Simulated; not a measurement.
# O2S6Na6P2, r2SCAN: a self-consistent calculation at fixed positions

Program: an electronic-structure code (development build), plane waves with its own PAW datasets. The cell is strained, with displaced atoms. It was generated, and needn't be a real material.

## Input

Lengths are in Å, energies in eV and positions fractional. Keys for the starting density, mixing and convergence are left out.

```yaml
crystal:
  lattice:
    - [4.683861, 5.687582, -0.077019]
    - [4.813967, -5.794748, -0.085744]
    - [0.101526, -0.004483, -5.796889]
  atoms:
    - { symbol: O, position: [0.823832, 0.192847, 0.390119] }
    - { symbol: O, position: [0.19258, 0.810923, 0.893869] }
    - { symbol: S, position: [0.629726, 0.38074, 0.721585] }
    - { symbol: S, position: [0.384914, 0.610582, 0.230345] }
    - { symbol: Na, position: [0.316562, 0.079665, 0.760131] }
    - { symbol: Na, position: [0.681261, 0.893493, 0.242974] }
    - { symbol: Na, position: [0.911859, 0.662767, 0.744384] }
    - { symbol: Na, position: [0.088551, 0.338471, 0.23895] }
    - { symbol: S, position: [0.689969, 0.94566, 0.779936] }
    - { symbol: S, position: [0.29865, 0.043752, 0.280712] }
    - { symbol: S, position: [0.033518, 0.309155, 0.791183] }
    - { symbol: S, position: [0.96726, 0.70494, 0.27382] }
    - { symbol: P, position: [0.786725, 0.20306, 0.661794] }
    - { symbol: P, position: [0.21442, 0.793773, 0.150408] }
    - { symbol: Na, position: [0.356171, 0.630519, 0.724235] }
    - { symbol: Na, position: [0.635064, 0.378692, 0.197983] }
kpoints:
  mp_grid: { grid: [3, 3, 3], shift: [0.5, 0.0, 0.5] }
magnetization:
  spin_polarized: false
scf:
  occupations: { method: fermi_dirac }
  lower_state_search: "off"
hamiltonian:
  pseudopotentials: { kind: paw }
  xc: r2scan
basis:
  ecutwfc: 500
```

## Result

- Free energy: -17038.3854 eV per cell, -1064.8991 eV per atom (its zero depends on the PAW datasets)
- Energy extrapolated to zero smearing: -17038.3854 eV per cell
- Valence electrons: 112
- k-points at the start of the run: 14
- Spin: not polarised

Electrons near each atom are the smooth valence density's integral over a sphere (radii in Å: O 0.95, S 1.32, Na 1.40, P 1.39). The spheres may overlap, only waves up to 11 Å⁻¹ are summed, and the values aren't ionic charges.

| Atom | Electrons |
|---|---|
| O 1 | 5.83 |
| O 2 | 5.96 |
| S 3 | 5.63 |
| S 4 | 5.51 |
| Na 5 | 8.34 |
| Na 6 | 8.29 |
| Na 7 | 8.32 |
| Na 8 | 8.39 |
| S 9 | 5.51 |
| S 10 | 5.50 |
| S 11 | 5.56 |
| S 12 | 5.65 |
| P 13 | 6.55 |
| P 14 | 6.98 |
| Na 15 | 8.29 |
| Na 16 | 8.25 |

Long-wave Fourier components of the smooth valence density, as the integral over the cell of the density times exp(-iG·r), in electrons:

| h k l | d, Å | Re | Im |
|---|---|---|---|
| 0 1 0 | 7.398 | -1.20 | 1.73 |
| 1 0 0 | 7.235 | 2.50 | -0.40 |
| 0 0 1 | 5.794 | 2.94 | 0.16 |
| 1 -1 0 | 5.740 | -14.0 | 0.04 |
| 1 1 0 | 4.746 | 4.52 | -2.14 |
| 0 1 1 | 4.624 | -5.86 | 8.18 |
| 1 0 1 | 4.581 | 5.62 | -8.60 |
| 0 1 -1 | 4.502 | 5.38 | 6.65 |
| 1 0 -1 | 4.467 | -7.41 | -8.13 |
| 1 -1 -1 | 4.080 | -10.4 | -2.87 |
| 1 -1 1 | 4.076 | 9.84 | -8.85 |
| 1 1 1 | 3.735 | 0.29 | -0.37 |
| 0 2 0 | 3.699 | -11.2 | 2.09 |
| 2 0 0 | 3.618 | -14.9 | 0.03 |

This state isn't known to be the ground state.
